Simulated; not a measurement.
# P8V2, PBE: a self-consistent calculation at fixed positions

Program: an electronic-structure code (development build), plane waves with its own PAW datasets. The cell is strained, with displaced atoms. It was generated, and needn't be a real material.

## Input

Lengths are in Å, energies in eV and positions fractional. Keys for the starting density, mixing and convergence are left out.

```yaml
crystal:
  lattice:
    - [5.467923, 0.045999, -0.169975]
    - [2.685868, -5.576662, -0.079341]
    - [2.35514, 0.02396, -5.441042]
  atoms:
    - { symbol: P, position: [0.558802, 0.498942, 0.781987] }
    - { symbol: P, position: [0.911699, 0.533573, 0.71616] }
    - { symbol: P, position: [0.489334, 0.44953, 0.174756] }
    - { symbol: P, position: [0.110555, 0.419062, 0.298042] }
    - { symbol: V, position: [0.028878, 0.898353, 0.767072] }
    - { symbol: V, position: [0.955886, 0.113715, 0.239368] }
    - { symbol: P, position: [0.388897, 0.868966, 0.278276] }
    - { symbol: P, position: [0.821463, 0.826737, 0.180054] }
    - { symbol: P, position: [0.64144, 0.132319, 0.682936] }
    - { symbol: P, position: [0.210745, 0.183713, 0.806991] }
kpoints:
  mp_grid: { grid: [4, 3, 4], shift: [0.0, 0.0, 0.0] }
magnetization:
  spin_polarized: false
scf:
  occupations: { method: fermi_dirac, width: 0.018 }
  lower_state_search: "off"
hamiltonian:
  pseudopotentials: { kind: paw }
  xc: pbe
basis:
  ecutwfc: 420
```

## Result

- Free energy: -11870.1581 eV per cell, -1187.0158 eV per atom (its zero depends on the PAW datasets)
- Energy extrapolated to zero smearing: -11870.1541 eV per cell
- Valence electrons: 66
- k-points at the start of the run: 26
- Spin: not polarised

Electrons near each atom are the smooth valence density's integral over a sphere (radii in Å: P 1.39, V 1.40). The spheres may overlap, only waves up to 11 Å⁻¹ are summed, and the values aren't ionic charges.

| Atom | Electrons |
|---|---|
| P 1 | 5.21 |
| P 2 | 5.14 |
| P 3 | 5.01 |
| P 4 | 4.93 |
| V 5 | 12.38 |
| V 6 | 12.50 |
| P 7 | 4.72 |
| P 8 | 4.94 |
| P 9 | 5.12 |
| P 10 | 5.02 |

Long-wave Fourier components of the smooth valence density, as its integral over the cell times exp(-iG·r), in electrons:

| h k l | d, Å | Re | Im |
|---|---|---|---|
| 0 1 0 | 5.599 | 11.9 | -2.99 |
| 0 0 1 | 5.365 | 3.18 | 0.19 |
| 1 0 0 | 4.553 | 17.2 | 1.81 |
| 1 1 0 | 4.503 | 14.6 | 0.33 |
| 1 0 1 | 4.432 | 1.71 | 0.30 |
| 1 1 1 | 4.383 | -3.83 | 0.40 |
| 0 1 -1 | 3.876 | 7.27 | 1.20 |
| 0 1 1 | 3.871 | -5.75 | 0.20 |
| 1 -1 0 | 3.002 | 11.7 | 0.34 |
| 1 -1 1 | 2.968 | 21.0 | -0.17 |
| 1 2 0 | 2.959 | 6.89 | 0.35 |
| 1 0 -1 | 2.948 | -0.85 | -0.36 |
| 1 1 -1 | 2.935 | 8.08 | 0.19 |
| 1 2 1 | 2.923 | -22.0 | 0.07 |

This state isn't known to be the ground state.
